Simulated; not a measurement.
# Au2Yb2Sb2, PBE: a self-consistent calculation at fixed positions

Program: an electronic-structure code (development build), plane waves with its own PAW datasets. The cell is a known structure type with other elements put in, at an estimated volume. It was generated, and needn't be a real material.

## Input

Lengths are in Å, energies in eV and positions fractional. Keys for the starting density, mixing and convergence are left out.

```yaml
crystal:
  lattice:
    - [2.26111751, 3.91636886, 0.0]
    - [-2.26111751, 3.91636886, 0.0]
    - [0.0, 0.0, 8.41724047]
  atoms:
    - { symbol: Au, position: [0.0, 0.0, 0.0] }
    - { symbol: Au, position: [0.0, 0.0, 0.5] }
    - { symbol: Yb, position: [0.3333, 0.3334, 0.25], spin: 1.0 }
    - { symbol: Yb, position: [0.6666, 0.6667, 0.75], spin: -1.0 }
    - { symbol: Sb, position: [0.3333, 0.3334, 0.75] }
    - { symbol: Sb, position: [0.6666, 0.6667, 0.25] }
kpoints:
  mp_grid: { grid: [5, 5, 2], shift: [0.0, 0.0, 0.5] }
magnetization:
  spin_polarized: true
scf:
  occupations: { method: fermi_dirac, width: 0.0113 }
hamiltonian:
  pseudopotentials: { kind: paw }
  xc: pbe
basis:
  ecutwfc: 420
```

## Result

- Free energy: -66856.7190 eV per cell, -11142.7865 eV per atom (its zero depends on the PAW datasets)
- Energy extrapolated to zero smearing: -66856.7173 eV per cell
- Valence electrons: 116
- k-points at the start of the run: 13
- Spin: collinear
- Total spin moment of the cell: about -0.4 μB

Electrons near each atom are the smooth valence density's integral over a sphere (radii in Å: Au 1.40, Yb 1.40, Sb 1.40). The spheres may overlap, only waves up to 11 Å⁻¹ are summed, and the values aren't ionic charges. The spin moments are the program's own, from other spheres that don't overlap.

| Atom | Electrons | Spin moment, μB |
|---|---|---|
| Au 1 | 17.70 | -0.02 |
| Au 2 | 17.70 | -0.02 |
| Yb 3 | 22.35 | -0.09 |
| Yb 4 | 22.35 | -0.09 |
| Sb 5 | 13.40 | -0.03 |
| Sb 6 | 13.40 | -0.03 |

Long-wave Fourier components of the smooth valence density, as the integral over the cell of the density times exp(-iG·r), in electrons:

| h k l | d, Å | Re | Im |
|---|---|---|---|
| 0 0 2 | 4.209 | -31.7 | 0.00 |
| 0 1 0 | 3.916 | -1.06 | 0.01 |
| 1 0 0 | 3.916 | -1.06 | -0.01 |
| 1 1 0 | 3.916 | -1.05 | 0.00 |
| 0 1 1 | 3.551 | -13.6 | 0.00 |
| 0 1 -1 | 3.551 | 13.6 | 0.00 |
| 1 0 1 | 3.551 | -13.6 | 0.00 |
| 1 0 -1 | 3.551 | 13.6 | 0.00 |
| 1 1 1 | 3.551 | 13.6 | 0.00 |
| 1 1 -1 | 3.551 | -13.6 | 0.00 |
| 0 1 2 | 2.867 | 47.1 | -0.01 |
| 0 1 -2 | 2.867 | 47.1 | -0.01 |
| 1 0 2 | 2.867 | 47.1 | 0.01 |
| 1 0 -2 | 2.867 | 47.1 | 0.01 |

This state isn't known to be the ground state.
